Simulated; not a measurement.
# S4Tl2Pd2, PBE: a self-consistent calculation at fixed positions

Program: an electronic-structure code (development build), plane waves with its own PAW datasets. The cell is a known structure type with other elements put in, at an estimated volume. It was generated, and needn't be a real material.

## Input

Lengths are in Å, energies in eV and positions fractional. Keys for the starting density, mixing and convergence are left out.

```yaml
crystal:
  lattice:
    - [0.0, 5.723759, 0.0]
    - [5.723759, 0.0, 0.0]
    - [2.86188, 2.86188, -5.691928]
  atoms:
    - { symbol: S, position: [0.375, 0.355, 0.75] }
    - { symbol: S, position: [0.645, 0.125, 0.25] }
    - { symbol: S, position: [0.875, 0.895, 0.75] }
    - { symbol: S, position: [0.105, 0.625, 0.25] }
    - { symbol: Tl, position: [0.5, 0.5, 0.0] }
    - { symbol: Tl, position: [0.25, 0.75, 0.5] }
    - { symbol: Pd, position: [0.0, 0.0, 0.0] }
    - { symbol: Pd, position: [0.75, 0.25, 0.5] }
kpoints:
  mp_grid: { grid: [4, 4, 3], shift: [0.0, 0.0, 0.5] }
magnetization:
  spin_polarized: false
scf:
  occupations: { method: fermi_dirac }
  lower_state_search: "off"
hamiltonian:
  pseudopotentials: { kind: paw }
  xc: pbe
basis:
  ecutwfc: 420
```

## Result

- Free energy: -40442.8665 eV per cell, -5055.3583 eV per atom (its zero depends on the PAW datasets)
- Energy extrapolated to zero smearing: -40442.7863 eV per cell
- Valence electrons: 86
- k-points at the start of the run: 17
- Spin: not polarised

Electrons near each atom are the smooth valence density's integral over a sphere (radii in Å: S 1.32, Tl 1.40, Pd 1.40). The spheres may overlap, only waves up to 11 Å⁻¹ are summed, and the values aren't ionic charges.

| Atom | Electrons |
|---|---|
| S 1 | 5.38 |
| S 2 | 5.38 |
| S 3 | 5.38 |
| S 4 | 5.38 |
| Tl 5 | 11.38 |
| Tl 6 | 11.38 |
| Pd 7 | 17.32 |
| Pd 8 | 17.32 |

Long-wave Fourier components of the smooth valence density, as its integral over the cell times exp(-iG·r), in electrons:

| h k l | d, Å | Re | Im |
|---|---|---|---|
| 0 1 0 | 5.114 | 6.01 | -6.01 |
| 0 1 1 | 5.114 | 6.01 | 6.01 |
| 1 0 0 | 5.114 | 6.01 | 6.01 |
| 1 0 1 | 5.114 | 6.01 | -6.01 |
| 1 1 2 | 3.299 | 40.0 | -11.9 |
| 1 -1 1 | 3.299 | 40.0 | 11.9 |
| 1 -1 -1 | 3.299 | 40.0 | -11.9 |
| 1 1 0 | 3.299 | 40.0 | 11.9 |
| 0 1 2 | 3.163 | 4.36 | -4.36 |
| 0 1 -1 | 3.163 | 4.36 | 4.36 |
| 1 0 2 | 3.163 | 4.36 | 4.36 |
| 1 0 -1 | 3.163 | 4.36 | -4.36 |
| 0 2 1 | 2.862 | 26.1 | 0.00 |
| 2 0 1 | 2.862 | 26.1 | 0.00 |

This state isn't known to be the ground state.
